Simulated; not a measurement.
# S8Tl4Au2P2, a composed functional: a self-consistent calculation at fixed positions

Program: an electronic-structure code (development build), plane waves with its own PAW datasets. The cell is strained, with displaced atoms. It was generated, and needn't be a real material.

## Input

Lengths are in Å, energies in eV and positions fractional. Keys for the starting density, mixing and convergence are left out.

```yaml
crystal:
  lattice:
    - [6.378206, 0.002885, 0.020605]
    - [0.002979, 6.516624, 0.053242]
    - [-0.578697, 0.072952, 9.146664]
  atoms:
    - { symbol: S, position: [0.901829, 0.473466, 0.220229] }
    - { symbol: S, position: [0.085829, 0.97799, 0.775023] }
    - { symbol: S, position: [0.118076, 0.501596, 0.771222] }
    - { symbol: S, position: [0.845738, 0.005518, 0.240934] }
    - { symbol: Tl, position: [0.408684, 0.250595, 0.154075] }
    - { symbol: Tl, position: [0.567034, 0.761142, 0.82422] }
    - { symbol: S, position: [0.312934, 0.254162, 0.528428] }
    - { symbol: S, position: [0.705229, 0.752641, 0.465914] }
    - { symbol: Au, position: [0.013429, 0.465872, 0.99801] }
    - { symbol: Au, position: [0.98138, 0.016032, 0.990787] }
    - { symbol: P, position: [0.295349, 0.241477, 0.732196] }
    - { symbol: P, position: [0.696259, 0.760818, 0.285224] }
    - { symbol: Tl, position: [0.795387, 0.244554, 0.538411] }
    - { symbol: Tl, position: [0.21075, 0.752022, 0.475484] }
    - { symbol: S, position: [0.532228, 0.242783, 0.850735] }
    - { symbol: S, position: [0.466954, 0.748672, 0.175356] }
kpoints:
  mp_grid: { grid: [3, 3, 2], shift: [0.5, 0.5, 0.0] }
magnetization:
  spin_polarized: false
scf:
  occupations: { method: cold, width: 0.0579 }
  lower_state_search: "off"
hamiltonian:
  pseudopotentials: { kind: paw }
  xc: { exchange: r2scan, correlation: pbe }
basis:
  ecutwfc: 500
```

## Result

- Free energy: -80916.9168 eV per cell, -5057.3073 eV per atom (its zero depends on the PAW datasets)
- Energy extrapolated to zero smearing: -80916.9168 eV per cell
- Valence electrons: 148
- k-points at the start of the run: 10
- Spin: not polarised

Electrons near each atom are the smooth valence density's integral over a sphere (radii in Å: S 1.32, Tl 1.40, Au 1.40, P 1.39). The spheres may overlap, only waves up to 11 Å⁻¹ are summed, and the values aren't ionic charges.

| Atom | Electrons |
|---|---|
| S 1 | 5.50 |
| S 2 | 5.64 |
| S 3 | 5.66 |
| S 4 | 5.70 |
| Tl 5 | 11.15 |
| Tl 6 | 11.12 |
| S 7 | 5.67 |
| S 8 | 6.05 |
| Au 9 | 18.12 |
| Au 10 | 18.00 |
| P 11 | 6.14 |
| P 12 | 7.07 |
| Tl 13 | 11.15 |
| Tl 14 | 11.14 |
| S 15 | 5.78 |
| S 16 | 5.90 |

Long-wave Fourier components of the smooth valence density, as the integral over the cell of the density times exp(-iG·r), in electrons:

| h k l | d, Å | Re | Im |
|---|---|---|---|
| 0 0 1 | 9.148 | 21.0 | 2.40 |
| 0 1 0 | 6.516 | 2.11 | -5.63 |
| 1 0 0 | 6.367 | 19.7 | 0.15 |
| 1 0 -1 | 5.379 | 11.8 | -2.60 |
| 0 1 1 | 5.348 | 1.28 | -6.03 |
| 0 1 -1 | 5.267 | -1.90 | -8.81 |
| 1 0 1 | 5.085 | 23.9 | 0.70 |
| 0 0 2 | 4.574 | 20.8 | 1.27 |
| 1 1 0 | 4.558 | -2.94 | -0.06 |
| 1 -1 0 | 4.550 | 0.82 | 11.2 |
| 1 -1 -1 | 4.164 | 16.5 | 5.91 |
| 1 1 -1 | 4.132 | -18.1 | -3.64 |
| 1 1 1 | 4.029 | -7.88 | 1.74 |
| 1 -1 1 | 3.988 | 7.11 | 5.79 |

This state isn't known to be the ground state.
